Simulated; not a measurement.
# CdCrF6, r2SCAN +U: a self-consistent calculation at fixed positions

Program: an electronic-structure code (development build), plane waves with its own PAW datasets. The cell matches entry 1525283 of the Crystallography Open Database, at 0.965 times its volume per atom.

## Input

Lengths are in Å, energies in eV and positions fractional. Keys for the starting density, mixing and convergence are left out.

```yaml
crystal:
  lattice:
    - [2.53922693, 1.46602316, 4.63549214]
    - [-2.53922693, 1.46602316, 4.63549214]
    - [0.0, -2.93204632, 4.63549214]
  atoms:
    - { symbol: Cd, position: [0.5, 0.5, 0.5] }
    - { symbol: Cr, position: [0.0, 0.0, 0.0] }
    - { symbol: F, position: [0.22, 0.63, 0.925] }
    - { symbol: F, position: [0.925, 0.22, 0.63] }
    - { symbol: F, position: [0.63, 0.925, 0.22] }
    - { symbol: F, position: [0.78, 0.37, 0.075] }
    - { symbol: F, position: [0.075, 0.78, 0.37] }
    - { symbol: F, position: [0.37, 0.075, 0.78] }
kpoints:
  mp_grid: { grid: [4, 4, 4], shift: [0.5, 0.5, 0.5] }
magnetization:
  spin_polarized: true
scf:
  occupations: { method: fermi_dirac }
hamiltonian:
  pseudopotentials: { kind: paw }
  xc: r2scan
  hubbard:
    projectors: all-electron-ortho-atomic
    sites: [{ species: Cr, l: d, u: 4.34, j: 0.55 }]
basis:
  ecutwfc: 500
```

## Result

- Free energy: -16510.5586 eV per cell, -2063.8198 eV per atom (its zero depends on the PAW datasets)
- Energy extrapolated to zero smearing: -16510.5586 eV per cell
- Valence electrons: 76
- k-points at the start of the run: 12
- Spin: collinear
- Total spin moment of the cell: about 2.0 μB

Electrons near each atom are the smooth valence density's integral over a sphere (radii in Å: Cd 1.40, Cr 1.40, F 0.96). The spheres may overlap, only waves up to 11 Å⁻¹ are summed, and the values aren't ionic charges. The spin moments are the program's own, from other spheres that don't overlap.

| Atom | Electrons | Spin moment, μB |
|---|---|---|
| Cd 1 | 18.62 | 0.00 |
| Cr 2 | 15.11 | 1.65 |
| F 3 | 6.76 | 0.00 |
| F 4 | 6.76 | 0.00 |
| F 5 | 6.76 | 0.00 |
| F 6 | 6.76 | 0.00 |
| F 7 | 6.76 | 0.00 |
| F 8 | 6.76 | 0.00 |

Eigenvalues of the Hubbard occupation matrices (spin up; spin down):

- Cr 2 3d: 0.26 0.32 0.32 0.97 0.97; 0.12 0.12 0.18 0.29 0.29

Long-wave Fourier components of the smooth valence density, as its integral over the cell times exp(-iG·r), in electrons:

| h k l | d, Å | Re | Im |
|---|---|---|---|
| 1 1 1 | 4.636 | 0.72 | 0.00 |
| 0 1 0 | 4.193 | -0.25 | 0.00 |
| 1 0 0 | 4.193 | -0.25 | 0.00 |
| 0 0 1 | 4.193 | -0.25 | 0.00 |
| 0 1 1 | 3.717 | 28.3 | 0.00 |
| 1 0 1 | 3.717 | 28.3 | 0.00 |
| 1 1 0 | 3.717 | 28.3 | 0.00 |
| 1 2 1 | 2.727 | 19.7 | 0.00 |
| 1 1 2 | 2.727 | 19.7 | 0.00 |
| 2 1 1 | 2.727 | 19.7 | 0.00 |
| 1 -1 0 | 2.539 | 6.12 | 0.00 |
| 1 0 -1 | 2.539 | 6.12 | 0.00 |
| 0 1 -1 | 2.539 | 6.12 | 0.00 |
| 1 2 2 | 2.351 | -6.51 | 0.00 |

This state isn't known to be the ground state.
